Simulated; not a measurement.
# Na7Cl8, PBE: a self-consistent calculation at fixed positions

Program: an electronic-structure code (development build), plane waves with its own PAW datasets. The cell is a crystal's, with a point defect. It was generated, and needn't be a real material.

## Input

Lengths are in Å, energies in eV and positions fractional. Keys for the starting density, mixing and convergence are left out.

```yaml
crystal:
  lattice:
    - [0.0, 5.69041723, 5.69041723]
    - [5.69041723, 0.0, 5.69041723]
    - [5.69041723, 5.69041723, 0.0]
  atoms:
    - { symbol: Na, position: [0.0, 0.0, 0.5] }
    - { symbol: Na, position: [0.0, 0.5, 0.0] }
    - { symbol: Na, position: [0.0, 0.5, 0.5] }
    - { symbol: Na, position: [0.5, 0.0, 0.0] }
    - { symbol: Na, position: [0.5, 0.0, 0.5] }
    - { symbol: Na, position: [0.5, 0.5, 0.0] }
    - { symbol: Na, position: [0.5, 0.5, 0.5] }
    - { symbol: Cl, position: [0.25, 0.25, 0.25] }
    - { symbol: Cl, position: [0.250486979, 0.250486979, 0.749513021], spin: 0.1667 }
    - { symbol: Cl, position: [0.250486979, 0.749513021, 0.250486979], spin: 0.1667 }
    - { symbol: Cl, position: [0.250486979, 0.749513021, 0.749513021], spin: 0.1667 }
    - { symbol: Cl, position: [0.749513021, 0.250486979, 0.250486979], spin: 0.1667 }
    - { symbol: Cl, position: [0.749513021, 0.250486979, 0.749513021], spin: 0.1667 }
    - { symbol: Cl, position: [0.749513021, 0.749513021, 0.250486979], spin: 0.1667 }
    - { symbol: Cl, position: [0.75, 0.75, 0.75] }
kpoints:
  mp_grid: { grid: [3, 3, 3], shift: [0.0, 0.0, 0.0] }
magnetization:
  spin_polarized: true
scf:
  occupations: { method: fermi_dirac, width: 0.0539 }
hamiltonian:
  pseudopotentials: { kind: paw }
  xc: pbe
basis:
  ecutwfc: 420
```

## Result

- Free energy: -19065.1714 eV per cell, -1271.0114 eV per atom (its zero depends on the PAW datasets)
- Energy extrapolated to zero smearing: -19065.1113 eV per cell
- Valence electrons: 119
- k-points at the start of the run: 4
- Spin: collinear
- Total spin moment of the cell: about 0.8 μB

Electrons near each atom are the smooth valence density's integral over a sphere (radii in Å: Na 1.40, Cl 1.28). The spheres may overlap, only waves up to 11 Å⁻¹ are summed, and the values aren't ionic charges. The spin moments are the program's own, from other spheres that don't overlap.

| Atom | Electrons | Spin moment, μB |
|---|---|---|
| Na 1 | 8.23 | 0.00 |
| Na 2 | 8.23 | 0.00 |
| Na 3 | 8.23 | 0.00 |
| Na 4 | 8.23 | 0.00 |
| Na 5 | 8.23 | 0.00 |
| Na 6 | 8.23 | 0.00 |
| Na 7 | 8.25 | 0.00 |
| Cl 8 | 6.23 | 0.01 |
| Cl 9 | 6.18 | 0.10 |
| Cl 10 | 6.18 | 0.10 |
| Cl 11 | 6.18 | 0.10 |
| Cl 12 | 6.18 | 0.10 |
| Cl 13 | 6.18 | 0.10 |
| Cl 14 | 6.18 | 0.10 |
| Cl 15 | 6.23 | 0.01 |

Long-wave Fourier components of the smooth valence density, as its integral over the cell times exp(-iG·r), in electrons:

| h k l | d, Å | Re | Im |
|---|---|---|---|
| 0 0 1 | 6.571 | -8.24 | 0.00 |
| 0 1 0 | 6.571 | -8.24 | 0.00 |
| 1 0 0 | 6.571 | -8.24 | 0.00 |
| 1 1 1 | 6.571 | -8.24 | 0.00 |
| 0 1 1 | 5.690 | -7.91 | 0.00 |
| 1 0 1 | 5.690 | -7.91 | 0.00 |
| 1 1 0 | 5.690 | -7.91 | 0.00 |
| 0 1 -1 | 4.024 | -7.25 | 0.00 |
| 1 0 -1 | 4.024 | -7.25 | 0.00 |
| 1 1 2 | 4.024 | -7.25 | 0.00 |
| 1 2 1 | 4.024 | -7.25 | 0.00 |
| 1 -1 0 | 4.024 | -7.25 | 0.00 |
| 2 1 1 | 4.024 | -7.25 | 0.00 |
| 0 1 2 | 3.432 | -6.92 | 0.00 |

This state isn't known to be the ground state.
